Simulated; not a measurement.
# PtCoF6, LDA: a self-consistent calculation at fixed positions

Program: an electronic-structure code (development build), plane waves with its own PAW datasets. The cell is strained, with displaced atoms. It was generated, and needn't be a real material.

## Input

Lengths are in Å, energies in eV and positions fractional. Keys for the starting density, mixing and convergence are left out.

```yaml
crystal:
  lattice:
    - [5.038152, -0.145457, -0.125965]
    - [-2.645046, 4.362955, 0.083843]
    - [-0.031992, -2.837971, 4.686187]
  atoms:
    - { symbol: Pt, position: [0.001365, 0.006935, 0.002375] }
    - { symbol: Co, position: [0.502667, 0.998689, 0.495118] }
    - { symbol: F, position: [0.247045, 0.877802, 0.753679] }
    - { symbol: F, position: [0.870497, 0.101684, 0.746503] }
    - { symbol: F, position: [0.628303, 0.504021, 0.750563] }
    - { symbol: F, position: [0.759597, 0.118861, 0.244701] }
    - { symbol: F, position: [0.120468, 0.892782, 0.252311] }
    - { symbol: F, position: [0.364496, 0.477472, 0.24573] }
kpoints:
  mp_grid: { grid: [5, 5, 4], shift: [0.5, 0.0, 0.5] }
magnetization:
  spin_polarized: false
scf:
  occupations: { method: fermi_dirac }
  lower_state_search: "off"
hamiltonian:
  pseudopotentials: { kind: paw }
  xc: lda
basis:
  ecutwfc: 420
```

## Result

- Free energy: -22063.7763 eV per cell, -2757.9720 eV per atom (its zero depends on the PAW datasets)
- Energy extrapolated to zero smearing: -22063.6542 eV per cell
- Valence electrons: 77
- k-points at the start of the run: 50
- Spin: not polarised

Electrons near each atom are the smooth valence density's integral over a sphere (radii in Å: Pt 1.40, Co 1.39, F 0.96). The spheres may overlap, only waves up to 11 Å⁻¹ are summed, and the values aren't ionic charges.

| Atom | Electrons |
|---|---|
| Pt 1 | 17.94 |
| Co 2 | 16.69 |
| F 3 | 6.66 |
| F 4 | 6.74 |
| F 5 | 6.70 |
| F 6 | 6.70 |
| F 7 | 6.72 |
| F 8 | 6.76 |

Long-wave Fourier components of the smooth valence density, as the integral over the cell of the density times exp(-iG·r), in electrons:

| h k l | d, Å | Re | Im |
|---|---|---|---|
| 0 0 1 | 4.696 | -0.21 | -0.62 |
| 1 -1 0 | 4.302 | 1.80 | 0.75 |
| 0 1 -1 | 4.091 | 0.96 | -0.07 |
| 1 0 0 | 4.010 | -0.09 | 0.17 |
| 1 0 -1 | 3.689 | 30.8 | 0.05 |
| 1 -1 1 | 3.684 | 30.8 | -0.27 |
| 0 1 0 | 3.673 | 31.9 | -0.85 |
| 1 -1 -1 | 2.828 | 17.3 | 0.52 |
| 0 1 -2 | 2.711 | 16.7 | -0.48 |
| 1 0 1 | 2.658 | 16.3 | -0.70 |
| 1 -2 1 | 2.548 | 6.57 | 1.05 |
| 2 -1 0 | 2.514 | 6.77 | -0.08 |
| 1 1 -1 | 2.424 | 6.83 | -1.12 |
| 1 0 -2 | 2.387 | -3.78 | 0.91 |

This state isn't known to be the ground state. Spin polarisation was switched off, and a magnetic state may lie much lower.
